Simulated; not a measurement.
# Ga2Ag2, PBE with spin-orbit coupling: a self-consistent calculation at fixed positions

Program: an electronic-structure code (development build), plane waves with its own PAW datasets. The cell is strained, with displaced atoms. It was generated, and needn't be a real material.

## Input

Lengths are in Å, energies in eV and positions fractional. Keys for the starting density, mixing and convergence are left out.

```yaml
crystal:
  lattice:
    - [6.213336, 0.030296, 0.013694]
    - [0.015148, 3.077894, 0.01362]
    - [0.006847, 0.01362, 3.087882]
  atoms:
    - { symbol: Ga, position: [0.261213, 0.490765, 0.475969] }
    - { symbol: Ga, position: [0.741882, 0.494806, 0.515862] }
    - { symbol: Ag, position: [0.017227, 0.010088, 0.973394] }
    - { symbol: Ag, position: [0.499978, 0.994873, 0.011836] }
kpoints:
  mp_grid: { grid: [3, 6, 6], shift: [0.0, 0.5, 0.0] }
magnetization:
  noncollinear: true
  spin_orbit: true
scf:
  occupations: { method: fermi_dirac, width: 0.1209 }
hamiltonian:
  pseudopotentials: { kind: paw_fr }
  xc: pbe
basis:
  ecutwfc: 420
```

## Result

- Free energy: -22750.9514 eV per cell, -5687.7379 eV per atom (its zero depends on the PAW datasets)
- Energy extrapolated to zero smearing: -22750.9177 eV per cell
- Valence electrons: 64
- k-points at the start of the run: 54
- Spin: spinor wavefunctions, with every site's spin moment under 0.01 μB

Electrons near each atom are the smooth valence density's integral over a sphere (radii in Å: Ga 1.40, Ag 1.40). The spheres may overlap, only waves up to 11 Å⁻¹ are summed, and the values aren't ionic charges.

| Atom | Electrons |
|---|---|
| Ga 1 | 12.32 |
| Ga 2 | 12.21 |
| Ag 3 | 18.25 |
| Ag 4 | 18.34 |

Long-wave Fourier components of the smooth valence density, as its integral over the cell times exp(-iG·r), in electrons:

| h k l | d, Å | Re | Im |
|---|---|---|---|
| 1 0 0 | 6.213 | -1.51 | -1.83 |
| 2 0 0 | 3.107 | 7.17 | -2.42 |
| 0 0 1 | 3.088 | 7.22 | 0.72 |
| 0 1 0 | 3.078 | 7.27 | -1.24 |
| 1 0 1 | 2.770 | -1.11 | 1.57 |
| 1 1 0 | 2.769 | 0.66 | -2.39 |
| 1 0 -1 | 2.760 | 2.79 | -4.23 |
| 1 -1 0 | 2.747 | 1.26 | -0.22 |
| 2 1 0 | 2.197 | 33.1 | -1.91 |
| 2 0 1 | 2.195 | 33.5 | -1.07 |
| 0 1 1 | 2.189 | 33.3 | 1.61 |
| 2 0 -1 | 2.185 | 32.2 | -3.44 |
| 2 -1 0 | 2.176 | 33.0 | -2.66 |
| 0 1 -1 | 2.170 | 32.8 | -0.84 |

This state isn't known to be the ground state.
